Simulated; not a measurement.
# ErB6, PBE: a self-consistent calculation at fixed positions

Program: an electronic-structure code (development build), plane waves with its own PAW datasets. The cell matches entry 5910118 of the Crystallography Open Database, at 1.040 times its volume per atom.

## Input

Lengths are in Å, energies in eV and positions fractional. Keys for the starting density, mixing and convergence are left out.

```yaml
crystal:
  lattice:
    - [4.156408, 0.0, 0.0]
    - [0.0, 4.156408, 0.0]
    - [0.0, 0.0, 4.156408]
  atoms:
    - { symbol: Er, position: [0.0, 0.0, 0.0] }
    - { symbol: B, position: [0.5, 0.5, 0.207] }
    - { symbol: B, position: [0.5, 0.5, 0.793] }
    - { symbol: B, position: [0.207, 0.5, 0.5] }
    - { symbol: B, position: [0.793, 0.5, 0.5] }
    - { symbol: B, position: [0.5, 0.207, 0.5] }
    - { symbol: B, position: [0.5, 0.793, 0.5] }
kpoints:
  mp_grid: { grid: [4, 4, 4], shift: [0.0, 0.0, 0.0] }
magnetization:
  spin_polarized: false
scf:
  occupations: { method: fermi_dirac }
  lower_state_search: "off"
hamiltonian:
  pseudopotentials: { kind: paw }
  xc: pbe
basis:
  ecutwfc: 420
```

## Result

- Free energy: -13024.5706 eV per cell, -1860.6529 eV per atom (its zero depends on the PAW datasets)
- Energy extrapolated to zero smearing: -13024.2880 eV per cell
- Valence electrons: 40
- k-points at the start of the run: 10
- Spin: not polarised

Electrons near each atom are the smooth valence density's integral over a sphere (radii in Å: Er 1.40, B 1.15). The spheres may overlap, only waves up to 11 Å⁻¹ are summed, and the values aren't ionic charges.

| Atom | Electrons |
|---|---|
| Er 1 | 19.87 |
| B 2 | 3.62 |
| B 3 | 3.62 |
| B 4 | 3.62 |
| B 5 | 3.62 |
| B 6 | 3.62 |
| B 7 | 3.62 |

Long-wave Fourier components of the smooth valence density, as its integral over the cell times exp(-iG·r), in electrons:

| h k l | d, Å | Re | Im |
|---|---|---|---|
| 0 0 1 | 4.156 | 10.1 | 0.00 |
| 0 1 0 | 4.156 | 10.1 | 0.00 |
| 1 0 0 | 4.156 | 10.1 | 0.00 |
| 0 1 1 | 2.939 | 15.7 | 0.00 |
| 0 1 -1 | 2.939 | 15.7 | 0.00 |
| 1 0 1 | 2.939 | 15.7 | 0.00 |
| 1 0 -1 | 2.939 | 15.7 | 0.00 |
| 1 1 0 | 2.939 | 15.7 | 0.00 |
| 1 -1 0 | 2.939 | 15.7 | 0.00 |
| 1 1 1 | 2.400 | 13.9 | 0.00 |
| 1 1 -1 | 2.400 | 13.9 | 0.00 |
| 1 -1 1 | 2.400 | 13.9 | 0.00 |
| 1 -1 -1 | 2.400 | 13.9 | 0.00 |
| 0 0 2 | 2.078 | 12.2 | 0.00 |

This state isn't known to be the ground state.
